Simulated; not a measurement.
# C6CdZn, a composed functional: a self-consistent calculation at fixed positions

Program: an electronic-structure code (development build), plane waves with its own PAW datasets. The cell is a known structure type with other elements put in, at an estimated volume. It was generated, and needn't be a real material.

## Input

Lengths are in Å, energies in eV and positions fractional. Keys for the starting density, mixing and convergence are left out.

```yaml
crystal:
  lattice:
    - [4.903148, 0.0, 0.0]
    - [-2.451574, 4.246254, 0.0]
    - [-2.451574, 1.415418, 4.326845]
  atoms:
    - { symbol: C, position: [0.385, 0.96, 0.21] }
    - { symbol: C, position: [0.04, 0.215, 0.21] }
    - { symbol: C, position: [0.785, 0.615, 0.21] }
    - { symbol: C, position: [0.615, 0.04, 0.79] }
    - { symbol: C, position: [0.96, 0.785, 0.79] }
    - { symbol: C, position: [0.215, 0.385, 0.79] }
    - { symbol: Cd, position: [0.0, 0.0, 0.0] }
    - { symbol: Zn, position: [0.5, 0.5, 0.5] }
kpoints:
  mp_grid: { grid: [5, 5, 4], shift: [0.0, 0.0, 0.5] }
magnetization:
  spin_polarized: false
scf:
  occupations: { method: fermi_dirac }
  lower_state_search: "off"
hamiltonian:
  pseudopotentials: { kind: paw }
  xc: { exchange: r2scan, correlation: pbe }
basis:
  ecutwfc: 500
```

## Result

- Free energy: -13059.3756 eV per cell, -1632.4220 eV per atom (its zero depends on the PAW datasets)
- Energy extrapolated to zero smearing: -13059.2880 eV per cell
- Valence electrons: 56
- k-points at the start of the run: 50
- Spin: not polarised

Electrons near each atom are the smooth valence density's integral over a sphere (radii in Å: C 1.06, Cd 1.40, Zn 1.40). The spheres may overlap, only waves up to 11 Å⁻¹ are summed, and the values aren't ionic charges.

| Atom | Electrons |
|---|---|
| C 1 | 3.66 |
| C 2 | 3.66 |
| C 3 | 3.66 |
| C 4 | 3.66 |
| C 5 | 3.66 |
| C 6 | 3.66 |
| Cd 7 | 22.27 |
| Zn 8 | 11.45 |

Long-wave Fourier components of the smooth valence density, as its integral over the cell times exp(-iG·r), in electrons:

| h k l | d, Å | Re | Im |
|---|---|---|---|
| 0 0 1 | 4.327 | 10.6 | 0.00 |
| 0 1 0 | 4.036 | 8.40 | 0.00 |
| 1 0 0 | 4.036 | 8.40 | 0.00 |
| 1 -1 -1 | 4.036 | 8.40 | 0.00 |
| 0 1 1 | 3.553 | 23.9 | 0.00 |
| 1 0 -1 | 3.553 | 23.9 | 0.00 |
| 1 -1 0 | 3.553 | 23.9 | 0.00 |
| 1 0 1 | 2.578 | 20.2 | 0.00 |
| 1 -1 -2 | 2.578 | 20.2 | 0.00 |
| 0 1 -1 | 2.578 | 20.2 | 0.00 |
| 2 -1 -1 | 2.452 | 14.0 | 0.00 |
| 1 1 0 | 2.452 | 14.0 | 0.00 |
| 1 -2 -1 | 2.452 | 14.0 | 0.00 |
| 0 1 2 | 2.215 | 2.25 | 0.00 |

This state isn't known to be the ground state.
